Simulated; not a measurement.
# Pt4Pb2, a composed functional: a self-consistent calculation at fixed positions

Program: an electronic-structure code (development build), plane waves with its own PAW datasets. The cell is a known structure type with other elements put in, then strained and with its atoms displaced. It was generated, and needn't be a real material.

## Input

Lengths are in Å, energies in eV and positions fractional. Keys for the starting density, mixing and convergence are left out.

```yaml
crystal:
  lattice:
    - [0.0903, 4.134165, 4.190833]
    - [3.866197, 0.267862, 4.013271]
    - [3.999083, 4.089488, 0.134977]
  atoms:
    - { symbol: Pt, position: [0.57517, 0.585801, 0.715985] }
    - { symbol: Pt, position: [0.129331, 0.601618, 0.635114] }
    - { symbol: Pt, position: [0.643735, 0.628733, 0.102207] }
    - { symbol: Pt, position: [0.651244, 0.143885, 0.586554] }
    - { symbol: Pb, position: [0.993708, 0.964385, 0.034321] }
    - { symbol: Pb, position: [0.252335, 0.210737, 0.311096] }
kpoints:
  mp_grid: { grid: [2, 3, 2], shift: [0, 0, 0] }
magnetization:
  spin_polarized: false
scf:
  occupations: { method: fermi_dirac }
hamiltonian:
  pseudopotentials: { kind: paw }
  xc: { exchange: pbe, correlation: pbe, exx: { coeff: 0.177 } }
basis:
  ecutwfc: 420
```

## Result

The hybrid ran on the mesh above. Its free energy and density were then corrected to a 4×4×4 mesh, by adding the change that a PBE run showed between the two meshes.

- Free energy: -73904.0969 eV per cell, -12317.3495 eV per atom (its zero depends on the PAW datasets)
- Valence electrons: 100
- k-points at the start of the run: 8
- Spin: not polarised

Electrons near each atom are the smooth valence density's integral over a sphere (radii in Å: Pt 1.40, Pb 1.40). The spheres may overlap, only waves up to 11 Å⁻¹ are summed, and the values aren't ionic charges.

| Atom | Electrons |
|---|---|
| Pt 1 | 16.91 |
| Pt 2 | 16.91 |
| Pt 3 | 16.96 |
| Pt 4 | 16.97 |
| Pb 5 | 11.88 |
| Pb 6 | 11.88 |

Long-wave Fourier components of the smooth valence density, as its integral over the cell times exp(-iG·r), in electrons:

| h k l | d, Å | Re | Im |
|---|---|---|---|
| 1 1 1 | 4.764 | -8.23 | -10.0 |
| 1 0 0 | 4.618 | -10.0 | 9.19 |
| 0 0 1 | 4.561 | -7.10 | 11.9 |
| 0 1 0 | 4.356 | -12.1 | 7.20 |
| 1 1 0 | 4.025 | 7.35 | 1.87 |
| 1 0 1 | 3.964 | -0.94 | 2.42 |
| 0 1 1 | 3.883 | -6.25 | 1.91 |
| 2 1 1 | 2.942 | 14.5 | -7.47 |
| 1 1 2 | 2.857 | 14.6 | 1.43 |
| 1 0 -1 | 2.814 | 8.86 | 10.4 |
| 1 2 1 | 2.775 | 13.5 | 3.57 |
| 0 1 -1 | 2.720 | 8.79 | 21.1 |
| 1 -1 0 | 2.697 | 12.9 | -1.04 |
| 2 1 2 | 2.479 | 13.1 | -20.1 |

This state isn't known to be the ground state.
